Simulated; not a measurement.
# Lu2P2O8, a composed functional: a self-consistent calculation at fixed positions

Program: an electronic-structure code (development build), plane waves with its own PAW datasets. The cell matches entry 9001661 of the Crystallography Open Database, at 1.010 times its volume per atom.

## Input

Lengths are in Å, energies in eV and positions fractional. Keys for the starting density, mixing and convergence are left out.

```yaml
crystal:
  lattice:
    - [-3.40271886, 3.40271886, 2.98327361]
    - [3.40271886, -3.40271886, 2.98327361]
    - [3.40271886, 3.40271886, -2.98327361]
  atoms:
    - { symbol: Lu, position: [0.875, 0.125, 0.75] }
    - { symbol: Lu, position: [0.125, 0.875, 0.25] }
    - { symbol: P, position: [0.625, 0.375, 0.25] }
    - { symbol: P, position: [0.375, 0.625, 0.75] }
    - { symbol: O, position: [0.2873, 0.2138, 0.0735] }
    - { symbol: O, position: [0.2138, 0.6403, 0.9265] }
    - { symbol: O, position: [0.6403, 0.2138, 0.4265] }
    - { symbol: O, position: [0.2138, 0.2873, 0.5735] }
    - { symbol: O, position: [0.7127, 0.7862, 0.9265] }
    - { symbol: O, position: [0.7862, 0.7127, 0.4265] }
    - { symbol: O, position: [0.3597, 0.7862, 0.5735] }
    - { symbol: O, position: [0.7862, 0.3597, 0.0735] }
kpoints:
  mp_grid: { grid: [4, 4, 4], shift: [0.0, 0.0, 0.0] }
magnetization:
  spin_polarized: false
scf:
  occupations: { method: methfessel_paxton, width: 0.0275 }
  lower_state_search: "off"
hamiltonian:
  pseudopotentials: { kind: paw }
  xc:
    exchange: { pbe: { weight: 1.0, kappa: 0.675, mu: 0.2247 } }
    correlation: pbe
basis:
  ecutwfc: 420
```

## Result

- Free energy: -35533.8430 eV per cell, -2961.1536 eV per atom (its zero depends on the PAW datasets)
- Energy extrapolated to zero smearing: -35533.8430 eV per cell
- Valence electrons: 108
- k-points at the start of the run: 13
- Spin: not polarised

Electrons near each atom are the smooth valence density's integral over a sphere (radii in Å: Lu 1.40, P 1.39, O 0.95). The spheres may overlap, only waves up to 11 Å⁻¹ are summed, and the values aren't ionic charges.

| Atom | Electrons |
|---|---|
| Lu 1 | 22.99 |
| Lu 2 | 22.99 |
| P 3 | 9.83 |
| P 4 | 9.83 |
| O 5 | 5.94 |
| O 6 | 5.94 |
| O 7 | 5.94 |
| O 8 | 5.94 |
| O 9 | 5.94 |
| O 10 | 5.94 |
| O 11 | 5.94 |
| O 12 | 5.94 |

Long-wave Fourier components of the smooth valence density, as its integral over the cell times exp(-iG·r), in electrons:

| h k l | d, Å | Re | Im |
|---|---|---|---|
| 0 1 0 | 4.486 | 20.5 | 0.00 |
| 0 1 -1 | 4.486 | -20.5 | 0.00 |
| 1 0 0 | 4.486 | 20.5 | 0.00 |
| 1 0 -1 | 4.486 | 20.5 | 0.00 |
| 1 -1 1 | 3.403 | -48.2 | 0.00 |
| 1 -1 -1 | 3.403 | 48.2 | 0.00 |
| 0 1 -2 | 2.711 | -11.6 | 0.00 |
| 1 0 1 | 2.711 | -11.6 | 0.00 |
| 0 1 1 | 2.711 | 11.6 | 0.00 |
| 1 0 -2 | 2.711 | -11.6 | 0.00 |
| 1 -2 0 | 2.711 | -11.6 | 0.00 |
| 1 -2 1 | 2.711 | -11.6 | 0.00 |
| 2 -1 0 | 2.711 | -11.6 | 0.00 |
| 2 -1 -1 | 2.711 | 11.6 | 0.00 |

This state isn't known to be the ground state.
